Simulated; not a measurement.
# TeO2Ir2, PBE: a self-consistent calculation at fixed positions

Program: an electronic-structure code (development build), plane waves with its own PAW datasets. The cell is a known structure type with other elements put in, at an estimated volume. It was generated, and needn't be a real material.

## Input

Lengths are in Å, energies in eV and positions fractional. Keys for the starting density, mixing and convergence are left out.

```yaml
crystal:
  lattice:
    - [0.0, 3.528781, 0.0]
    - [3.528781, 0.0, 0.0]
    - [1.76439, 1.76439, -5.577748]
  atoms:
    - { symbol: Te, position: [0.0, 0.0, 0.0] }
    - { symbol: O, position: [0.25, 0.75, 0.5] }
    - { symbol: O, position: [0.75, 0.25, 0.5] }
    - { symbol: Ir, position: [0.33839, 0.33839, 0.32322] }
    - { symbol: Ir, position: [0.66161, 0.66161, 0.67678] }
kpoints:
  mp_grid: { grid: [5, 5, 3], shift: [0.5, 0.5, 0.5] }
magnetization:
  spin_polarized: false
scf:
  occupations: { method: gaussian, width: 0.0161 }
  lower_state_search: "off"
hamiltonian:
  pseudopotentials: { kind: paw }
  xc: pbe
basis:
  ecutwfc: 420
```

## Result

- Free energy: -31977.2603 eV per cell, -6395.4521 eV per atom (its zero depends on the PAW datasets)
- Energy extrapolated to zero smearing: -31977.2591 eV per cell
- Valence electrons: 62
- k-points at the start of the run: 24
- Spin: not polarised

Electrons near each atom are the smooth valence density's integral over a sphere (radii in Å: Te 1.40, O 0.95, Ir 1.40). The spheres may overlap, only waves up to 11 Å⁻¹ are summed, and the values aren't ionic charges.

| Atom | Electrons |
|---|---|
| Te 1 | 14.00 |
| O 2 | 5.79 |
| O 3 | 5.79 |
| Ir 4 | 16.23 |
| Ir 5 | 16.23 |

Long-wave Fourier components of the smooth valence density, as its integral over the cell times exp(-iG·r), in electrons:

| h k l | d, Å | Re | Im |
|---|---|---|---|
| 0 0 1 | 5.578 | -10.2 | 0.00 |
| 0 1 0 | 3.365 | -1.36 | 0.00 |
| 0 1 1 | 3.365 | -1.36 | 0.00 |
| 1 0 0 | 3.365 | -1.36 | 0.00 |
| 1 0 1 | 3.365 | -1.36 | 0.00 |
| 0 0 2 | 2.789 | 5.85 | 0.00 |
| 0 1 2 | 2.560 | 24.5 | 0.00 |
| 1 0 2 | 2.560 | 24.5 | 0.00 |
| 0 1 -1 | 2.560 | 24.5 | 0.00 |
| 1 0 -1 | 2.560 | 24.5 | 0.00 |
| 1 1 1 | 2.495 | 16.5 | 0.00 |
| 1 -1 0 | 2.495 | 16.5 | 0.00 |
| 1 1 2 | 2.278 | 7.65 | 0.00 |
| 1 1 0 | 2.278 | 7.65 | 0.00 |

This state isn't known to be the ground state.
